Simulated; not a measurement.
# Si16C15, r2SCAN: a self-consistent calculation at fixed positions

Program: an electronic-structure code (development build), plane waves with its own PAW datasets. The cell is a crystal's, with a point defect. It was generated, and needn't be a real material.

## Input

Lengths are in Å, energies in eV and positions fractional. Keys for the starting density, mixing and convergence are left out.

```yaml
crystal:
  lattice:
    - [6.1723478, 0.0, 0.0]
    - [-3.0861739, 5.34541, 0.0]
    - [0.0, 0.0, 9.9683417]
  atoms:
    - { symbol: Si, position: [0.166666667, 0.833333333, 0.0] }
    - { symbol: Si, position: [0.166666667, 0.833333333, 0.5] }
    - { symbol: Si, position: [0.166666667, 0.333333333, 0.0], spin: 0.25 }
    - { symbol: Si, position: [0.166666667, 0.333333333, 0.5] }
    - { symbol: Si, position: [0.666666667, 0.833333333, 0.0], spin: 0.25 }
    - { symbol: Si, position: [0.666666667, 0.833333333, 0.5] }
    - { symbol: Si, position: [0.666666667, 0.333333333, 0.0], spin: 0.25 }
    - { symbol: Si, position: [0.666666667, 0.333333333, 0.5] }
    - { symbol: Si, position: [0.333333333, 0.666666667, 0.25] }
    - { symbol: Si, position: [0.333333333, 0.666666667, 0.75] }
    - { symbol: Si, position: [0.333333333, 0.166666667, 0.25] }
    - { symbol: Si, position: [0.333333333, 0.166666667, 0.75] }
    - { symbol: Si, position: [0.833333333, 0.666666667, 0.25] }
    - { symbol: Si, position: [0.833333333, 0.666666667, 0.75] }
    - { symbol: Si, position: [0.833333333, 0.166666667, 0.25] }
    - { symbol: Si, position: [0.833333333, 0.166666667, 0.75], spin: 0.25 }
    - { symbol: C, position: [0.166666667, 0.833333333, 0.1895] }
    - { symbol: C, position: [0.166666667, 0.833333333, 0.6895] }
    - { symbol: C, position: [0.166666667, 0.333333333, 0.1895] }
    - { symbol: C, position: [0.166666667, 0.333333333, 0.6895] }
    - { symbol: C, position: [0.666666667, 0.833333333, 0.1895] }
    - { symbol: C, position: [0.666666667, 0.833333333, 0.6895] }
    - { symbol: C, position: [0.666666667, 0.333333333, 0.1895] }
    - { symbol: C, position: [0.666666667, 0.333333333, 0.6895] }
    - { symbol: C, position: [0.333333333, 0.666666667, 0.4395] }
    - { symbol: C, position: [0.333333333, 0.666666667, 0.9395] }
    - { symbol: C, position: [0.333333333, 0.166666667, 0.4395] }
    - { symbol: C, position: [0.333333333, 0.166666667, 0.9395] }
    - { symbol: C, position: [0.833333333, 0.666666667, 0.4395] }
    - { symbol: C, position: [0.833333333, 0.666666667, 0.9395] }
    - { symbol: C, position: [0.833333333, 0.166666667, 0.4395] }
kpoints:
  mp_grid: { grid: [4, 4, 2], shift: [0.0, 0.0, 0.5] }
magnetization:
  spin_polarized: true
scf:
  occupations: { method: fermi_dirac, width: 0.0164 }
hamiltonian:
  pseudopotentials: { kind: paw }
  xc: r2scan
basis:
  ecutwfc: 500
total_charge: 1
```

## Result

- Free energy: -14015.6964 eV per cell, -452.1192 eV per atom (its zero depends on the PAW datasets)
- Energy extrapolated to zero smearing: -14015.6944 eV per cell
- Valence electrons: 123
- k-points at the start of the run: 5
- Spin: collinear, with every site's spin moment under 0.01 μB

Electrons near each atom are the smooth valence density's integral over a sphere (radii in Å: Si 1.40, C 1.06). The spheres may overlap, only waves up to 11 Å⁻¹ are summed, and the values aren't ionic charges.

| Atom | Electrons |
|---|---|
| Si 1 | 4.52 |
| Si 2 | 4.52 |
| Si 3 | 4.07 |
| Si 4 | 4.51 |
| Si 5 | 4.07 |
| Si 6 | 4.51 |
| Si 7 | 4.07 |
| Si 8 | 4.51 |
| Si 9 | 4.51 |
| Si 10 | 4.52 |
| Si 11 | 4.51 |
| Si 12 | 4.52 |
| Si 13 | 4.51 |
| Si 14 | 4.52 |
| Si 15 | 4.51 |
| Si 16 | 4.03 |
| C 17 | 4.29 |
| C 18 | 4.29 |
| C 19 | 4.27 |
| C 20 | 4.27 |
| C 21 | 4.27 |
| C 22 | 4.27 |
| C 23 | 4.27 |
| C 24 | 4.27 |
| C 25 | 4.29 |
| C 26 | 4.26 |
| C 27 | 4.29 |
| C 28 | 4.26 |
| C 29 | 4.29 |
| C 30 | 4.26 |
| C 31 | 4.29 |

Long-wave Fourier components of the smooth valence density, as its integral over the cell times exp(-iG·r), in electrons:

| h k l | d, Å | Re | Im |
|---|---|---|---|
| 0 0 1 | 9.968 | -3.61 | -1.46 |
| 0 1 0 | 5.345 | -1.73 | 3.07 |
| 1 0 0 | 5.345 | -1.73 | -3.07 |
| 1 -1 0 | 5.345 | 1.73 | -3.07 |
| 0 0 2 | 4.984 | -2.44 | -2.32 |
| 0 1 1 | 4.711 | -2.67 | 2.07 |
| 0 1 -1 | 4.711 | -0.47 | 3.33 |
| 1 0 1 | 4.711 | -0.47 | -3.33 |
| 1 0 -1 | 4.711 | -2.67 | -2.07 |
| 1 -1 1 | 4.711 | 2.67 | -2.07 |
| 1 -1 -1 | 4.711 | 0.47 | -3.33 |
| 0 1 2 | 3.645 | -2.77 | 0.76 |
| 0 1 -2 | 3.645 | 0.67 | 2.82 |
| 1 0 2 | 3.645 | 0.67 | -2.82 |

This state isn't known to be the ground state.
